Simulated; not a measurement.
# Br2O2Re2, HSE06: a self-consistent calculation at fixed positions

Program: an electronic-structure code (development build), plane waves with its own PAW datasets. The cell is a known structure type with other elements put in, at an estimated volume. It was generated, and needn't be a real material.

## Input

Lengths are in Å, energies in eV and positions fractional. Keys for the starting density, mixing and convergence are left out.

```yaml
crystal:
  lattice:
    - [3.752058, 0.0, 0.0]
    - [0.0, 3.752058, 0.0]
    - [0.0, 0.0, 6.359739]
  atoms:
    - { symbol: Br, position: [0.0, 0.5, 0.635] }
    - { symbol: Br, position: [0.5, 0.0, 0.365] }
    - { symbol: O, position: [0.0, 0.0, 0.0] }
    - { symbol: O, position: [0.5, 0.5, 0.0] }
    - { symbol: Re, position: [0.0, 0.5, 0.18] }
    - { symbol: Re, position: [0.5, 0.0, 0.82] }
kpoints:
  mp_grid: { grid: [3, 3, 2], shift: [0, 0, 0] }
magnetization:
  spin_polarized: false
scf:
  occupations: { method: fermi_dirac }
hamiltonian:
  pseudopotentials: { kind: paw }
  xc: hse06
basis:
  ecutwfc: 420
```

## Result

The hybrid ran on the mesh above. Its free energy and density were then corrected to a 5×5×3 mesh, by adding the change that a PBE run showed between the two meshes.

- Free energy: -28433.2718 eV per cell, -4738.8786 eV per atom (its zero depends on the PAW datasets)
- Valence electrons: 56
- k-points at the start of the run: 6
- Spin: not polarised

Electrons near each atom are the smooth valence density's integral over a sphere (radii in Å: Br 1.40, O 0.95, Re 1.40). The spheres may overlap, only waves up to 11 Å⁻¹ are summed, and the values aren't ionic charges.

| Atom | Electrons |
|---|---|
| Br 1 | 6.18 |
| Br 2 | 6.18 |
| O 3 | 5.65 |
| O 4 | 5.65 |
| Re 5 | 13.31 |
| Re 6 | 13.31 |

Long-wave Fourier components of the smooth valence density, as its integral over the cell times exp(-iG·r), in electrons:

| h k l | d, Å | Re | Im |
|---|---|---|---|
| 0 0 1 | 6.360 | 14.6 | 0.00 |
| 0 1 1 | 3.232 | 0.00 | 11.0 |
| 0 1 -1 | 3.232 | 0.00 | -11.0 |
| 1 0 1 | 3.232 | 0.00 | -11.0 |
| 1 0 -1 | 3.232 | 0.00 | 11.0 |
| 0 0 2 | 3.180 | -2.55 | 0.00 |
| 1 1 0 | 2.653 | -10.6 | 0.00 |
| 1 -1 0 | 2.653 | -10.6 | 0.00 |
| 1 1 1 | 2.449 | 4.39 | 0.00 |
| 1 1 -1 | 2.449 | 4.39 | 0.00 |
| 1 -1 1 | 2.449 | 4.39 | 0.00 |
| 1 -1 -1 | 2.449 | 4.39 | 0.00 |
| 0 1 2 | 2.426 | 0.00 | 13.1 |
| 0 1 -2 | 2.426 | 0.00 | -13.1 |

This state isn't known to be the ground state.
